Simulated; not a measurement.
# AsSc, a composed functional: a self-consistent calculation at fixed positions

Program: an electronic-structure code (development build), plane waves with its own PAW datasets. The cell is a known structure type with other elements put in, at an estimated volume. It was generated, and needn't be a real material.

## Input

Lengths are in Å, energies in eV and positions fractional. Keys for the starting density, mixing and convergence are left out.

```yaml
crystal:
  lattice:
    - [0.0, 2.797849, 2.797849]
    - [2.797849, 0.0, 2.797849]
    - [2.797849, 2.797849, 0.0]
  atoms:
    - { symbol: As, position: [0.5, 0.5, 0.5] }
    - { symbol: Sc, position: [0.0, 0.0, 0.0] }
kpoints:
  mp_grid: { grid: [6, 6, 6], shift: [0.0, 0.0, 0.0] }
magnetization:
  spin_polarized: false
scf:
  occupations: { method: fermi_dirac }
  lower_state_search: "off"
hamiltonian:
  pseudopotentials: { kind: paw }
  xc: { exchange: pbe, correlation: vwn5 }
basis:
  ecutwfc: 420
```

## Result

- Free energy: -7054.3174 eV per cell, -3527.1587 eV per atom (its zero depends on the PAW datasets)
- Energy extrapolated to zero smearing: -7054.3130 eV per cell
- Valence electrons: 26
- k-points at the start of the run: 16
- Spin: not polarised

Electrons near each atom are the smooth valence density's integral over a sphere (radii in Å: As 1.40, Sc 1.40). The spheres may overlap, only waves up to 11 Å⁻¹ are summed, and the values aren't ionic charges.

| Atom | Electrons |
|---|---|
| As 1 | 14.26 |
| Sc 2 | 9.47 |

Long-wave Fourier components of the smooth valence density, as its integral over the cell times exp(-iG·r), in electrons:

| h k l | d, Å | Re | Im |
|---|---|---|---|
| 0 0 1 | 3.231 | -3.97 | 0.00 |
| 0 1 0 | 3.231 | -3.97 | 0.00 |
| 1 0 0 | 3.231 | -3.97 | 0.00 |
| 1 1 1 | 3.231 | -3.97 | 0.00 |
| 0 1 1 | 2.798 | 15.6 | 0.00 |
| 1 0 1 | 2.798 | 15.6 | 0.00 |
| 1 1 0 | 2.798 | 15.6 | 0.00 |
| 0 1 -1 | 1.978 | 11.1 | 0.00 |
| 1 0 -1 | 1.978 | 11.1 | 0.00 |
| 1 1 2 | 1.978 | 11.1 | 0.00 |
| 1 2 1 | 1.978 | 11.1 | 0.00 |
| 1 -1 0 | 1.978 | 11.1 | 0.00 |
| 2 1 1 | 1.978 | 11.1 | 0.00 |
| 0 1 2 | 1.687 | -2.72 | 0.00 |

This state isn't known to be the ground state.
